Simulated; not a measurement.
# LaSb, r2SCAN0: a self-consistent calculation at fixed positions

Program: an electronic-structure code (development build), plane waves with its own PAW datasets. The cell is a known structure type with other elements put in, at an estimated volume. It was generated, and needn't be a real material.

## Input

Lengths are in Å, energies in eV and positions fractional. Keys for the starting density, mixing and convergence are left out.

```yaml
crystal:
  lattice:
    - [0.0, 3.21173, 3.21173]
    - [3.21173, 0.0, 3.21173]
    - [3.21173, 3.21173, 0.0]
  atoms:
    - { symbol: La, position: [0.5, 0.5, 0.5] }
    - { symbol: Sb, position: [0.0, 0.0, 0.0] }
kpoints:
  mp_grid: { grid: [3, 3, 3], shift: [0, 0, 0] }
magnetization:
  spin_polarized: false
scf:
  occupations: { method: cold, width: 0.0517 }
hamiltonian:
  pseudopotentials: { kind: paw }
  xc: r2scan0
basis:
  ecutwfc: 500
```

## Result

The hybrid ran on the mesh above. Its free energy and density were then corrected to a 5×5×5 mesh, by adding the change that an r2SCAN run showed between the two meshes.

- Free energy: -12766.8097 eV per cell, -6383.4048 eV per atom (its zero depends on the PAW datasets)
- Valence electrons: 26
- k-points at the start of the run: 4
- Spin: not polarised

Electrons near each atom are the smooth valence density's integral over a sphere (radii in Å: La 1.40, Sb 1.40). The spheres may overlap, only waves up to 11 Å⁻¹ are summed, and the values aren't ionic charges.

| Atom | Electrons |
|---|---|
| La 1 | 8.11 |
| Sb 2 | 13.33 |

Long-wave Fourier components of the smooth valence density, as its integral over the cell times exp(-iG·r), in electrons:

| h k l | d, Å | Re | Im |
|---|---|---|---|
| 0 0 1 | 3.709 | 5.15 | 0.00 |
| 0 1 0 | 3.709 | 5.15 | 0.00 |
| 1 0 0 | 3.709 | 5.15 | 0.00 |
| 1 1 1 | 3.709 | 5.15 | 0.00 |
| 0 1 1 | 3.212 | 13.8 | 0.00 |
| 1 0 1 | 3.212 | 13.8 | 0.00 |
| 1 1 0 | 3.212 | 13.8 | 0.00 |
| 0 1 -1 | 2.271 | 8.87 | 0.00 |
| 1 0 -1 | 2.271 | 8.87 | 0.00 |
| 1 1 2 | 2.271 | 8.87 | 0.00 |
| 1 2 1 | 2.271 | 8.87 | 0.00 |
| 1 -1 0 | 2.271 | 8.87 | 0.00 |
| 2 1 1 | 2.271 | 8.87 | 0.00 |
| 0 1 2 | 1.937 | 4.27 | 0.00 |

This state isn't known to be the ground state.
